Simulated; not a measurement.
# O2HgCs2, PBE with spin-orbit coupling: a self-consistent calculation at fixed positions

Program: an electronic-structure code (development build), plane waves with its own PAW datasets. The cell is strained, with displaced atoms. It was generated, and needn't be a real material.

## Input

Lengths are in Å, energies in eV and positions fractional. Keys for the starting density, mixing and convergence are left out.

```yaml
crystal:
  lattice:
    - [0.033682, 4.225355, -0.031817]
    - [4.218602, 0.033682, -0.037878]
    - [2.189316, 2.182583, -7.119495]
  atoms:
    - { symbol: O, position: [0.16213, 0.156375, 0.726309] }
    - { symbol: O, position: [0.839012, 0.913354, 0.257941] }
    - { symbol: Hg, position: [0.022431, 0.977525, 0.0018] }
    - { symbol: Cs, position: [0.359766, 0.344826, 0.327539] }
    - { symbol: Cs, position: [0.69878, 0.639797, 0.707008] }
kpoints:
  mp_grid: { grid: [5, 5, 3], shift: [0.0, 0.0, 0.5] }
magnetization:
  noncollinear: true
  spin_orbit: true
scf:
  occupations: { method: fermi_dirac, width: 0.1035 }
hamiltonian:
  pseudopotentials: { kind: paw_fr }
  xc: pbe
basis:
  ecutwfc: 420
```

## Result

- Free energy: -26338.6177 eV per cell, -5267.7235 eV per atom (its zero depends on the PAW datasets)
- Energy extrapolated to zero smearing: -26338.6177 eV per cell
- Valence electrons: 50
- k-points at the start of the run: 38
- Spin: spinor wavefunctions, with every site's spin moment under 0.01 μB

Electrons near each atom are the smooth valence density's integral over a sphere (radii in Å: O 0.95, Hg 1.40, Cs 1.40). The spheres may overlap, only waves up to 11 Å⁻¹ are summed, and the values aren't ionic charges.

| Atom | Electrons |
|---|---|
| O 1 | 5.62 |
| O 2 | 5.67 |
| Hg 3 | 19.11 |
| Cs 4 | 6.73 |
| Cs 5 | 6.73 |

Long-wave Fourier components of the smooth valence density, as the integral over the cell of the density times exp(-iG·r), in electrons:

| h k l | d, Å | Re | Im |
|---|---|---|---|
| 0 0 1 | 7.083 | 11.6 | 0.33 |
| 1 0 1 | 4.065 | 17.5 | -0.17 |
| 0 1 1 | 4.062 | 16.5 | 1.22 |
| 1 0 0 | 4.032 | 16.0 | -1.34 |
| 0 1 0 | 4.023 | 16.7 | 0.20 |
| 0 0 2 | 3.542 | -1.66 | -0.03 |
| 0 1 2 | 3.174 | 11.5 | 1.40 |
| 1 0 2 | 3.172 | 12.3 | -5.18 |
| 1 0 -1 | 3.126 | 10.8 | -1.69 |
| 0 1 -1 | 3.118 | 12.0 | 4.79 |
| 1 1 1 | 3.009 | 27.2 | -3.13 |
| 1 -1 0 | 2.962 | 25.9 | -2.91 |
| 1 1 2 | 2.792 | 10.1 | 0.33 |
| 1 1 0 | 2.746 | 7.74 | 0.66 |

This state isn't known to be the ground state.
